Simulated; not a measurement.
# Na2Gd2S4, PBE: a self-consistent calculation at fixed positions

Program: an electronic-structure code (development build), plane waves with its own PAW datasets. The cell is strained, with displaced atoms. It was generated, and needn't be a real material.

## Input

Lengths are in Å, energies in eV and positions fractional. Keys for the starting density, mixing and convergence are left out.

```yaml
crystal:
  lattice:
    - [5.850441, 3.492354, 0.019671]
    - [-1.972076, 3.530336, -0.007076]
    - [-1.938987, 1.182362, 6.733764]
  atoms:
    - { symbol: Na, position: [0.019429, 0.990711, 0.006594] }
    - { symbol: Na, position: [0.491042, 0.520195, 0.978854] }
    - { symbol: Gd, position: [0.227624, 0.262412, 0.485826] }
    - { symbol: Gd, position: [0.713102, 0.81087, 0.495855] }
    - { symbol: S, position: [0.120319, 0.602168, 0.746357] }
    - { symbol: S, position: [0.632062, 0.141477, 0.759965] }
    - { symbol: S, position: [0.386048, 0.92452, 0.243811] }
    - { symbol: S, position: [0.868125, 0.361087, 0.240191] }
kpoints:
  mp_grid: { grid: [3, 5, 3], shift: [0.5, 0.5, 0.0] }
magnetization:
  spin_polarized: false
scf:
  occupations: { method: fermi_dirac }
  lower_state_search: "off"
hamiltonian:
  pseudopotentials: { kind: paw }
  xc: pbe
basis:
  ecutwfc: 420
```

## Result

- Free energy: -25244.4253 eV per cell, -3155.5532 eV per atom (its zero depends on the PAW datasets)
- Energy extrapolated to zero smearing: -25243.5734 eV per cell
- Valence electrons: 78
- k-points at the start of the run: 23
- Spin: not polarised

Electrons near each atom are the smooth valence density's integral over a sphere (radii in Å: Na 1.40, Gd 1.40, S 1.32). The spheres may overlap, only waves up to 11 Å⁻¹ are summed, and the values aren't ionic charges.

| Atom | Electrons |
|---|---|
| Na 1 | 8.31 |
| Na 2 | 8.33 |
| Gd 3 | 15.75 |
| Gd 4 | 15.79 |
| S 5 | 5.30 |
| S 6 | 5.32 |
| S 7 | 5.38 |
| S 8 | 5.31 |

Long-wave Fourier components of the smooth valence density, as its integral over the cell times exp(-iG·r), in electrons:

| h k l | d, Å | Re | Im |
|---|---|---|---|
| 0 0 1 | 6.740 | -14.2 | -1.02 |
| 1 0 0 | 6.722 | -1.58 | -1.01 |
| 1 0 -1 | 5.195 | 1.83 | 0.02 |
| 1 0 1 | 4.418 | 0.35 | -1.66 |
| 0 1 0 | 3.876 | 4.09 | -1.40 |
| 0 1 1 | 3.868 | -4.86 | -1.09 |
| 1 1 0 | 3.469 | -10.1 | 0.26 |
| 1 -1 -1 | 3.381 | -6.70 | -8.49 |
| 0 0 2 | 3.370 | 23.6 | 3.52 |
| 2 0 0 | 3.361 | -7.47 | -9.25 |
| 1 1 1 | 3.325 | 24.1 | 0.52 |
| 1 -1 0 | 3.257 | 21.5 | 8.53 |
| 1 0 -2 | 3.228 | -1.95 | 1.05 |
| 2 0 -1 | 3.222 | 22.5 | 5.79 |

This state isn't known to be the ground state.
